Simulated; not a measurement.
# Tl3Tm, PBE: a self-consistent calculation at fixed positions

Program: an electronic-structure code (development build), plane waves with its own PAW datasets. The cell matches entry 2311054 of the Crystallography Open Database, at 1.007 times its volume per atom.

## Input

Lengths are in Å, energies in eV and positions fractional. Keys for the starting density, mixing and convergence are left out.

```yaml
crystal:
  lattice:
    - [4.666333, 0.0, 0.0]
    - [0.0, 4.666333, 0.0]
    - [0.0, 0.0, 4.666333]
  atoms:
    - { symbol: Tl, position: [0.0, 0.5, 0.5] }
    - { symbol: Tl, position: [0.5, 0.0, 0.5] }
    - { symbol: Tl, position: [0.5, 0.5, 0.0] }
    - { symbol: Tm, position: [0.0, 0.0, 0.0] }
kpoints:
  mp_grid: { grid: [4, 4, 4], shift: [0.5, 0.5, 0.5] }
magnetization:
  spin_polarized: false
scf:
  occupations: { method: fermi_dirac }
  lower_state_search: "off"
hamiltonian:
  pseudopotentials: { kind: paw }
  xc: pbe
basis:
  ecutwfc: 420
```

## Result

- Free energy: -47244.5704 eV per cell, -11811.1426 eV per atom (its zero depends on the PAW datasets)
- Energy extrapolated to zero smearing: -47244.3892 eV per cell
- Valence electrons: 62
- k-points at the start of the run: 4
- Spin: not polarised

Electrons near each atom are the smooth valence density's integral over a sphere (radii in Å: Tl 1.40, Tm 1.40). The spheres may overlap, only waves up to 11 Å⁻¹ are summed, and the values aren't ionic charges.

| Atom | Electrons |
|---|---|
| Tl 1 | 11.31 |
| Tl 2 | 11.31 |
| Tl 3 | 11.31 |
| Tm 4 | 20.89 |

Long-wave Fourier components of the smooth valence density, as its integral over the cell times exp(-iG·r), in electrons:

| h k l | d, Å | Re | Im |
|---|---|---|---|
| 0 0 1 | 4.666 | 9.40 | 0.00 |
| 0 1 0 | 4.666 | 9.40 | 0.00 |
| 1 0 0 | 4.666 | 9.40 | 0.00 |
| 0 1 1 | 3.300 | 8.95 | 0.00 |
| 0 1 -1 | 3.300 | 8.95 | 0.00 |
| 1 0 1 | 3.300 | 8.95 | 0.00 |
| 1 0 -1 | 3.300 | 8.95 | 0.00 |
| 1 1 0 | 3.300 | 8.95 | 0.00 |
| 1 -1 0 | 3.300 | 8.95 | 0.00 |
| 1 1 1 | 2.694 | 32.9 | 0.00 |
| 1 1 -1 | 2.694 | 32.9 | 0.00 |
| 1 -1 1 | 2.694 | 32.9 | 0.00 |
| 1 -1 -1 | 2.694 | 32.9 | 0.00 |
| 0 0 2 | 2.333 | 28.2 | 0.00 |

This state isn't known to be the ground state.
